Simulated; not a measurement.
# Co2B6V2, PBE: a self-consistent calculation at fixed positions

Program: an electronic-structure code (development build), plane waves with its own PAW datasets. The cell is strained, with displaced atoms. It was generated, and needn't be a real material.

## Input

Lengths are in Å, energies in eV and positions fractional. Keys for the starting density, mixing and convergence are left out.

```yaml
crystal:
  lattice:
    - [2.979587, -0.015863, 0.061829]
    - [1.535582, -9.059514, 0.015434]
    - [-0.060608, -0.005257, -2.972155]
  atoms:
    - { symbol: Co, position: [0.205442, 0.598421, 0.772759] }
    - { symbol: Co, position: [0.786415, 0.414688, 0.221846] }
    - { symbol: B, position: [0.659587, 0.69805, 0.722973] }
    - { symbol: B, position: [0.334667, 0.302833, 0.235182] }
    - { symbol: V, position: [0.931329, 0.146953, 0.738933] }
    - { symbol: V, position: [0.042334, 0.852502, 0.256159] }
    - { symbol: B, position: [0.309324, 0.339941, 0.762215] }
    - { symbol: B, position: [0.698417, 0.64928, 0.257543] }
    - { symbol: B, position: [0.538174, 0.944751, 0.738105] }
    - { symbol: B, position: [0.48195, 0.053915, 0.218155] }
kpoints:
  mp_grid: { grid: [6, 2, 6], shift: [0.0, 0.0, 0.0] }
magnetization:
  spin_polarized: false
scf:
  occupations: { method: fermi_dirac }
  lower_state_search: "off"
hamiltonian:
  pseudopotentials: { kind: paw }
  xc: pbe
basis:
  ecutwfc: 420
```

## Result

- Free energy: -17013.8495 eV per cell, -1701.3850 eV per atom (its zero depends on the PAW datasets)
- Energy extrapolated to zero smearing: -17013.7781 eV per cell
- Valence electrons: 78
- k-points at the start of the run: 40
- Spin: not polarised

Electrons near each atom are the smooth valence density's integral over a sphere (radii in Å: Co 1.39, B 1.15, V 1.40). The spheres may overlap, only waves up to 11 Å⁻¹ are summed, and the values aren't ionic charges.

| Atom | Electrons |
|---|---|
| Co 1 | 18.02 |
| Co 2 | 17.84 |
| B 3 | 4.35 |
| B 4 | 4.20 |
| V 5 | 12.68 |
| V 6 | 12.72 |
| B 7 | 3.76 |
| B 8 | 3.78 |
| B 9 | 3.28 |
| B 10 | 3.27 |

Long-wave Fourier components of the smooth valence density, as its integral over the cell times exp(-iG·r), in electrons:

| h k l | d, Å | Re | Im |
|---|---|---|---|
| 0 1 0 | 9.051 | -12.3 | 1.08 |
| 0 2 0 | 4.526 | 4.44 | -1.06 |
| 0 3 0 | 3.017 | -4.76 | -0.30 |
| 0 0 1 | 2.970 | 3.24 | 0.07 |
| 1 1 0 | 2.943 | 15.6 | 1.20 |
| 1 0 0 | 2.933 | 16.7 | 1.64 |
| 0 1 1 | 2.825 | -5.28 | 0.07 |
| 0 1 -1 | 2.819 | -1.98 | -1.14 |
| 1 2 0 | 2.681 | -14.9 | 1.42 |
| 1 -1 0 | 2.659 | -10.3 | -0.75 |
| 0 2 1 | 2.487 | 34.1 | -1.15 |
| 0 2 -1 | 2.479 | -30.3 | 2.34 |
| 1 3 0 | 2.312 | 9.26 | -3.02 |
| 1 -2 0 | 2.288 | 10.7 | 1.88 |

This state isn't known to be the ground state.
